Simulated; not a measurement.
# Th2TeN2, ωPBEh: a self-consistent calculation at fixed positions

Program: an electronic-structure code (development build), plane waves with its own PAW datasets. The cell is strained, with displaced atoms. It was generated, and needn't be a real material.

## Input

Lengths are in Å, energies in eV and positions fractional. Keys for the starting density, mixing and convergence are left out.

```yaml
crystal:
  lattice:
    - [-0.059959, 4.069732, -0.077104]
    - [4.131945, -0.059959, 0.092759]
    - [1.888559, 2.127439, -6.490253]
  atoms:
    - { symbol: Th, position: [0.320879, 0.357611, 0.312852] }
    - { symbol: Th, position: [0.662214, 0.661534, 0.684654] }
    - { symbol: Te, position: [0.013322, 0.982398, 0.002345] }
    - { symbol: "N", position: [0.255693, 0.790611, 0.502639] }
    - { symbol: "N", position: [0.775369, 0.237722, 0.501265] }
kpoints:
  mp_grid: { grid: [3, 3, 2], shift: [0, 0, 0] }
magnetization:
  spin_polarized: false
scf:
  occupations: { method: gaussian, width: 0.1847 }
hamiltonian:
  pseudopotentials: { kind: paw }
  xc: wpbeh
basis:
  ecutwfc: 420
```

## Result

The hybrid ran on the mesh above. Its free energy and density were then corrected to a 5×5×3 mesh, by adding the change that a PBE run showed between the two meshes.

- Free energy: -34201.4409 eV per cell, -6840.2882 eV per atom (its zero depends on the PAW datasets)
- Valence electrons: 50
- k-points at the start of the run: 10
- Spin: not polarised

Electrons near each atom are the smooth valence density's integral over a sphere (radii in Å: Th 1.40, Te 1.40, N 1.02). The spheres may overlap, only waves up to 11 Å⁻¹ are summed, and the values aren't ionic charges.

| Atom | Electrons |
|---|---|
| Th 1 | 8.64 |
| Th 2 | 8.59 |
| Te 3 | 14.23 |
| N 4 | 4.98 |
| N 5 | 5.03 |

Long-wave Fourier components of the smooth valence density, as its integral over the cell times exp(-iG·r), in electrons:

| h k l | d, Å | Re | Im |
|---|---|---|---|
| 0 0 1 | 6.490 | -2.65 | -0.15 |
| 0 1 0 | 3.985 | 6.11 | 1.60 |
| 1 0 1 | 3.922 | 3.74 | -1.53 |
| 0 1 1 | 3.884 | 3.97 | 1.58 |
| 1 0 0 | 3.840 | 6.48 | -1.32 |
| 0 0 2 | 3.245 | 11.5 | -0.58 |
| 0 1 -1 | 3.055 | 16.2 | 0.77 |
| 1 0 2 | 3.019 | 17.4 | -0.60 |
| 1 -1 0 | 2.938 | 9.41 | -0.88 |
| 0 1 2 | 2.922 | 17.5 | 0.30 |
| 1 0 -1 | 2.910 | 15.8 | -0.27 |
| 1 1 1 | 2.857 | 9.18 | 1.48 |
| 1 -1 1 | 2.737 | 13.1 | -2.15 |
| 1 -1 -1 | 2.620 | 11.4 | -1.74 |

This state isn't known to be the ground state.
